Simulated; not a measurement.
# Ag2Cd4Ga2Se8, r2SCAN: a self-consistent calculation at fixed positions

Program: an electronic-structure code (development build), plane waves with its own PAW datasets. The cell is a known structure type with other elements put in, at an estimated volume, with no exact symmetry. It was generated, and needn't be a real material.

## Input

Lengths are in Å, energies in eV and positions fractional. Keys for the starting density, mixing and convergence are left out.

```yaml
crystal:
  lattice:
    - [8.16529673, -0.02770045, -0.00127402]
    - [-0.02361587, 7.00065626, -0.04260526]
    - [-0.00103328, -0.04052978, 6.69045302]
  atoms:
    - { symbol: Ag, position: [0.992943, 0.350871, 0.522085] }
    - { symbol: Ag, position: [0.47209, 0.667859, 0.019002] }
    - { symbol: Cd, position: [0.243437, 0.849771, 0.526047] }
    - { symbol: Cd, position: [0.213362, 0.198722, 0.977932] }
    - { symbol: Cd, position: [0.754668, 0.774078, 0.505975] }
    - { symbol: Cd, position: [0.759355, 0.160555, 0.013274] }
    - { symbol: Ga, position: [0.50837, 0.312009, 0.51289] }
    - { symbol: Ga, position: [0.99592, 0.677653, 0.047567] }
    - { symbol: Se, position: [0.261173, 0.154777, 0.390863] }
    - { symbol: Se, position: [0.253697, 0.813792, 0.914709] }
    - { symbol: Se, position: [0.741736, 0.161031, 0.393389] }
    - { symbol: Se, position: [0.781515, 0.830234, 0.904352] }
    - { symbol: Se, position: [0.995875, 0.675795, 0.400882] }
    - { symbol: Se, position: [0.51213, 0.338698, 0.857435] }
    - { symbol: Se, position: [0.489419, 0.633129, 0.348551] }
    - { symbol: Se, position: [0.979306, 0.399354, 0.849461] }
kpoints:
  mp_grid: { grid: [3, 3, 3], shift: [0.5, 0.0, 0.0] }
magnetization:
  spin_polarized: false
scf:
  occupations: { method: fermi_dirac, width: 0.0123 }
  lower_state_search: "off"
hamiltonian:
  pseudopotentials: { kind: paw }
  xc: r2scan
basis:
  ecutwfc: 500
```

## Result

- Free energy: -99691.6398 eV per cell, -6230.7275 eV per atom (its zero depends on the PAW datasets)
- Energy extrapolated to zero smearing: -99691.6398 eV per cell
- Valence electrons: 272
- k-points at the start of the run: 14
- Spin: not polarised

Electrons near each atom are the smooth valence density's integral over a sphere (radii in Å: Ag 1.40, Cd 1.40, Ga 1.40, Se 1.40). The spheres may overlap, only waves up to 11 Å⁻¹ are summed, and the values aren't ionic charges.

| Atom | Electrons |
|---|---|
| Ag 1 | 18.39 |
| Ag 2 | 18.57 |
| Cd 3 | 18.93 |
| Cd 4 | 18.68 |
| Cd 5 | 18.99 |
| Cd 6 | 18.87 |
| Ga 7 | 12.22 |
| Ga 8 | 12.30 |
| Se 9 | 15.25 |
| Se 10 | 15.42 |
| Se 11 | 15.21 |
| Se 12 | 15.27 |
| Se 13 | 15.56 |
| Se 14 | 15.21 |
| Se 15 | 15.34 |
| Se 16 | 15.44 |

Long-wave Fourier components of the smooth valence density, as the integral over the cell of the density times exp(-iG·r), in electrons:

| h k l | d, Å | Re | Im |
|---|---|---|---|
| 1 0 0 | 8.165 | 7.60 | 1.31 |
| 0 1 0 | 7.000 | -6.82 | 5.55 |
| 0 0 1 | 6.690 | -1.24 | 2.69 |
| 1 -1 0 | 5.332 | -3.05 | -2.75 |
| 1 1 0 | 5.297 | 1.88 | -4.97 |
| 1 0 -1 | 5.176 | -9.14 | -9.05 |
| 1 0 1 | 5.174 | -5.33 | 4.21 |
| 0 1 -1 | 4.866 | -7.98 | 0.93 |
| 0 1 1 | 4.807 | 9.56 | -7.20 |
| 1 -1 1 | 4.188 | 8.95 | 14.4 |
| 1 1 -1 | 4.172 | 10.9 | 10.9 |
| 1 -1 -1 | 4.152 | -1.03 | 24.1 |
| 1 1 1 | 4.134 | 15.3 | -2.22 |
| 2 0 0 | 4.083 | -11.3 | 10.1 |

This state isn't known to be the ground state.
